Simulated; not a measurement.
# Ni2TaGaLi6Au2, PBE: a self-consistent calculation at fixed positions

Program: an electronic-structure code (development build), plane waves with its own PAW datasets. The cell is a stack of two films. It was generated, and needn't be a real material.

## Input

Lengths are in Å, energies in eV and positions fractional. Keys for the starting density, mixing and convergence are left out.

```yaml
crystal:
  lattice:
    - [4.311375, 0.015436, -0.022259]
    - [2.169055, 3.746021, 0.002846]
    - [-0.060468, 0.043837, 11.888842]
  atoms:
    - { symbol: Ni, position: [0.996156, 0.912913, 0.024108] }
    - { symbol: Ni, position: [0.648269, 0.59641, 0.169172] }
    - { symbol: Ta, position: [0.314849, 0.265926, 0.106657] }
    - { symbol: Ga, position: [0.039797, 0.89848, 0.236127] }
    - { symbol: Li, position: [0.218788, 0.203228, 0.596803] }
    - { symbol: Li, position: [0.613318, 0.494349, 0.938052] }
    - { symbol: Li, position: [0.59216, 0.473895, 0.458482] }
    - { symbol: Li, position: [0.90145, 0.876869, 0.763561] }
    - { symbol: Li, position: [0.267926, 0.111335, 0.354997] }
    - { symbol: Li, position: [0.617275, 0.438695, 0.685017] }
    - { symbol: Au, position: [0.928432, 0.837367, 0.526783] }
    - { symbol: Au, position: [0.262398, 0.129239, 0.853267] }
kpoints:
  mp_grid: { grid: [5, 5, 2], shift: [0.5, 0.5, 0.5] }
magnetization:
  spin_polarized: false
scf:
  occupations: { method: fermi_dirac }
  lower_state_search: "off"
hamiltonian:
  pseudopotentials: { kind: paw }
  xc: pbe
basis:
  ecutwfc: 420
```

## Result

- Free energy: -52923.7241 eV per cell, -4410.3103 eV per atom (its zero depends on the PAW datasets)
- Energy extrapolated to zero smearing: -52923.6410 eV per cell
- Valence electrons: 118
- k-points at the start of the run: 25
- Spin: not polarised

Electrons near each atom are the smooth valence density's integral over a sphere (radii in Å: Ni 1.38, Ta 1.40, Ga 1.40, Li 1.40, Au 1.40). The spheres may overlap, only waves up to 11 Å⁻¹ are summed, and the values aren't ionic charges.

| Atom | Electrons |
|---|---|
| Ni 1 | 17.60 |
| Ni 2 | 17.72 |
| Ta 3 | 11.07 |
| Ga 4 | 12.17 |
| Li 5 | 2.90 |
| Li 6 | 3.00 |
| Li 7 | 2.81 |
| Li 8 | 2.83 |
| Li 9 | 2.83 |
| Li 10 | 2.62 |
| Au 11 | 17.83 |
| Au 12 | 17.81 |

Long-wave Fourier components of the smooth valence density, as its integral over the cell times exp(-iG·r), in electrons:

| h k l | d, Å | Re | Im |
|---|---|---|---|
| 0 0 1 | 11.888 | 24.7 | -15.4 |
| 0 0 2 | 5.944 | 9.36 | -19.3 |
| 0 0 3 | 3.963 | -30.3 | 7.49 |
| 1 1 0 | 3.746 | 8.51 | 2.70 |
| 0 1 0 | 3.738 | 22.1 | 12.9 |
| 1 0 0 | 3.723 | 21.0 | -4.37 |
| 1 1 -1 | 3.579 | 4.40 | 0.35 |
| 0 1 1 | 3.574 | 19.4 | 0.36 |
| 1 1 1 | 3.568 | -1.04 | -25.5 |
| 1 0 -1 | 3.566 | -13.2 | -10.4 |
| 0 1 -1 | 3.558 | -9.97 | -16.2 |
| 1 0 1 | 3.540 | 6.92 | -11.3 |
| 1 1 -2 | 3.177 | -0.93 | 30.7 |
| 0 1 2 | 3.175 | 24.4 | 18.3 |

This state isn't known to be the ground state.
